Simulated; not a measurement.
# Rb2TeCl6, a composed functional: a self-consistent calculation at fixed positions

Program: an electronic-structure code (development build), plane waves with its own PAW datasets. The cell is strained, with displaced atoms. It was generated, and needn't be a real material.

## Input

Lengths are in Å, energies in eV and positions fractional. Keys for the starting density, mixing and convergence are left out.

```yaml
crystal:
  lattice:
    - [0.031984, 5.100247, 5.122756]
    - [5.117426, 0.039272, 5.115468]
    - [5.140849, 5.116382, 0.01585]
  atoms:
    - { symbol: Rb, position: [0.281182, 0.248549, 0.283527] }
    - { symbol: Rb, position: [0.763099, 0.777824, 0.70573] }
    - { symbol: Te, position: [0.987418, 0.014425, 0.022758] }
    - { symbol: Cl, position: [0.743592, 0.275766, 0.208113] }
    - { symbol: Cl, position: [0.243569, 0.731695, 0.265124] }
    - { symbol: Cl, position: [0.264597, 0.710638, 0.799122] }
    - { symbol: Cl, position: [0.741319, 0.25759, 0.750649] }
    - { symbol: Cl, position: [0.246591, 0.260307, 0.76679] }
    - { symbol: Cl, position: [0.752055, 0.780261, 0.208079] }
kpoints:
  mp_grid: { grid: [3, 3, 3], shift: [0.5, 0.5, 0.5] }
magnetization:
  spin_polarized: false
scf:
  occupations: { method: cold, width: 0.0135 }
  lower_state_search: "off"
hamiltonian:
  pseudopotentials: { kind: paw }
  xc:
    exchange: { pbe: { weight: 1.0, kappa: 0.829, mu: 0.238 } }
    correlation: pbe
basis:
  ecutwfc: 420
```

## Result

- Free energy: -20065.9438 eV per cell, -2229.5493 eV per atom (its zero depends on the PAW datasets)
- Energy extrapolated to zero smearing: -20065.9438 eV per cell
- Valence electrons: 76
- k-points at the start of the run: 14
- Spin: not polarised

Electrons near each atom are the smooth valence density's integral over a sphere (radii in Å: Rb 1.40, Te 1.40, Cl 1.28). The spheres may overlap, only waves up to 11 Å⁻¹ are summed, and the values aren't ionic charges.

| Atom | Electrons |
|---|---|
| Rb 1 | 7.45 |
| Rb 2 | 7.44 |
| Te 3 | 13.96 |
| Cl 4 | 6.29 |
| Cl 5 | 6.20 |
| Cl 6 | 6.19 |
| Cl 7 | 6.18 |
| Cl 8 | 6.20 |
| Cl 9 | 6.24 |

Long-wave Fourier components of the smooth valence density, as the integral over the cell of the density times exp(-iG·r), in electrons:

| h k l | d, Å | Re | Im |
|---|---|---|---|
| 1 1 1 | 5.928 | 16.9 | -2.37 |
| 0 0 1 | 5.903 | 14.8 | -1.65 |
| 1 0 0 | 5.878 | 11.8 | 1.00 |
| 0 1 0 | 5.867 | 11.9 | -1.46 |
| 0 1 1 | 5.113 | 10.5 | -3.23 |
| 1 1 0 | 5.111 | 11.0 | 5.22 |
| 1 0 1 | 5.088 | 10.4 | 0.90 |
| 1 1 2 | 3.626 | 10.9 | -3.84 |
| 1 2 1 | 3.618 | 11.2 | -3.57 |
| 2 1 1 | 3.614 | 10.8 | -4.62 |
| 1 0 -1 | 3.612 | 11.7 | 2.07 |
| 0 1 -1 | 3.598 | 10.8 | 0.95 |
| 1 -1 0 | 3.587 | 11.8 | 2.83 |
| 1 2 2 | 3.094 | 2.92 | -2.75 |

This state isn't known to be the ground state.
